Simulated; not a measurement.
# K4Ag3Ni, r2SCAN: a self-consistent calculation at fixed positions

Program: an electronic-structure code (development build), plane waves with its own PAW datasets. The cell is a known structure type with other elements put in, at an estimated volume. It was generated, and needn't be a real material.

## Input

Lengths are in Å, energies in eV and positions fractional. Keys for the starting density, mixing and convergence are left out.

```yaml
crystal:
  lattice:
    - [6.29847, 0.0, 0.0]
    - [0.0, 6.29847, 0.0]
    - [0.0, 0.0, 6.29847]
  atoms:
    - { symbol: K, position: [0.0, 0.0, 0.0] }
    - { symbol: K, position: [0.5, 0.5, 0.0] }
    - { symbol: K, position: [0.5, 0.0, 0.5] }
    - { symbol: K, position: [0.0, 0.5, 0.5] }
    - { symbol: Ag, position: [0.0, 0.5, 0.0] }
    - { symbol: Ag, position: [0.0, 0.0, 0.5] }
    - { symbol: Ag, position: [0.5, 0.0, 0.0] }
    - { symbol: Ni, position: [0.5, 0.5, 0.5] }
kpoints:
  mp_grid: { grid: [3, 3, 3], shift: [0.5, 0.5, 0.5] }
magnetization:
  spin_polarized: false
scf:
  occupations: { method: methfessel_paxton, width: 0.1382 }
  lower_state_search: "off"
hamiltonian:
  pseudopotentials: { kind: paw }
  xc: r2scan
basis:
  ecutwfc: 500
```

## Result

- Free energy: -34821.8260 eV per cell, -4352.7282 eV per atom (its zero depends on the PAW datasets)
- Energy extrapolated to zero smearing: -34821.8283 eV per cell
- Valence electrons: 111
- k-points at the start of the run: 4
- Spin: not polarised

Electrons near each atom are the smooth valence density's integral over a sphere (radii in Å: K 1.40, Ag 1.40, Ni 1.38). The spheres may overlap, only waves up to 11 Å⁻¹ are summed, and the values aren't ionic charges.

| Atom | Electrons |
|---|---|
| K 1 | 7.88 |
| K 2 | 7.91 |
| K 3 | 7.91 |
| K 4 | 7.91 |
| Ag 5 | 18.05 |
| Ag 6 | 18.05 |
| Ag 7 | 18.05 |
| Ni 8 | 17.14 |

Long-wave Fourier components of the smooth valence density, as its integral over the cell times exp(-iG·r), in electrons:

| h k l | d, Å | Re | Im |
|---|---|---|---|
| 0 0 1 | 6.298 | 0.35 | 0.00 |
| 0 1 0 | 6.298 | 0.35 | 0.00 |
| 1 0 0 | 6.298 | 0.35 | 0.00 |
| 0 1 1 | 4.454 | 0.09 | 0.00 |
| 0 1 -1 | 4.454 | 0.09 | 0.00 |
| 1 0 1 | 4.454 | 0.09 | 0.00 |
| 1 0 -1 | 4.454 | 0.09 | 0.00 |
| 1 1 0 | 4.454 | 0.09 | 0.00 |
| 1 -1 0 | 4.454 | 0.09 | 0.00 |
| 1 1 1 | 3.636 | -34.4 | 0.00 |
| 1 1 -1 | 3.636 | -34.4 | 0.00 |
| 1 -1 1 | 3.636 | -34.4 | 0.00 |
| 1 -1 -1 | 3.636 | -34.4 | 0.00 |
| 0 0 2 | 3.149 | 74.4 | 0.00 |

This state isn't known to be the ground state.
